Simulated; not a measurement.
# HSc3Si, r2SCAN: a self-consistent calculation at fixed positions

Program: an electronic-structure code (development build), plane waves with its own PAW datasets. The cell is a known structure type with other elements put in, then strained and with its atoms displaced. It was generated, and needn't be a real material.

## Input

Lengths are in Å, energies in eV and positions fractional. Keys for the starting density, mixing and convergence are left out.

```yaml
crystal:
  lattice:
    - [4.14118, -0.054765, 0.022461]
    - [-0.054765, 4.253797, -0.002047]
    - [0.022461, -0.002047, 4.110786]
  atoms:
    - { symbol: H, position: [0.027415, 0.026779, 0.960428] }
    - { symbol: Sc, position: [0.026972, 0.502034, 0.47399] }
    - { symbol: Sc, position: [0.486207, 0.033751, 0.500102] }
    - { symbol: Sc, position: [0.493813, 0.50089, 0.988037] }
    - { symbol: Si, position: [0.497604, 0.4891, 0.438119] }
kpoints:
  mp_grid: { grid: [4, 4, 5], shift: [0.5, 0.5, 0.0] }
magnetization:
  spin_polarized: false
scf:
  occupations: { method: cold, width: 0.0267 }
  lower_state_search: "off"
hamiltonian:
  pseudopotentials: { kind: paw }
  xc: r2scan
basis:
  ecutwfc: 500
```

## Result

- Free energy: -7063.3909 eV per cell, -1412.6782 eV per atom (its zero depends on the PAW datasets)
- Energy extrapolated to zero smearing: -7063.3910 eV per cell
- Valence electrons: 38
- k-points at the start of the run: 40
- Spin: not polarised

Electrons near each atom are the smooth valence density's integral over a sphere (radii in Å: H 0.66, Sc 1.40, Si 1.40). The spheres may overlap, only waves up to 11 Å⁻¹ are summed, and the values aren't ionic charges.

| Atom | Electrons |
|---|---|
| H 1 | 0.49 |
| Sc 2 | 10.55 |
| Sc 3 | 10.43 |
| Sc 4 | 10.64 |
| Si 5 | 6.43 |

Long-wave Fourier components of the smooth valence density, as its integral over the cell times exp(-iG·r), in electrons:

| h k l | d, Å | Re | Im |
|---|---|---|---|
| 0 1 0 | 4.253 | -10.0 | -1.91 |
| 1 0 0 | 4.140 | -9.69 | -2.57 |
| 0 0 1 | 4.111 | -9.32 | -1.44 |
| 1 -1 0 | 3.006 | -4.00 | -0.67 |
| 0 1 -1 | 2.957 | -4.38 | 0.09 |
| 0 1 1 | 2.954 | -4.35 | 2.49 |
| 1 0 1 | 2.933 | -4.36 | 0.48 |
| 1 1 0 | 2.929 | -4.12 | 2.07 |
| 1 0 -1 | 2.901 | -4.10 | 2.07 |
| 1 -1 1 | 2.436 | 15.5 | 2.14 |
| 1 -1 -1 | 2.417 | 15.2 | -0.16 |
| 1 1 1 | 2.393 | 15.6 | -0.55 |
| 1 1 -1 | 2.377 | 15.0 | -2.85 |
| 0 2 0 | 2.126 | 13.5 | -1.81 |

This state isn't known to be the ground state.
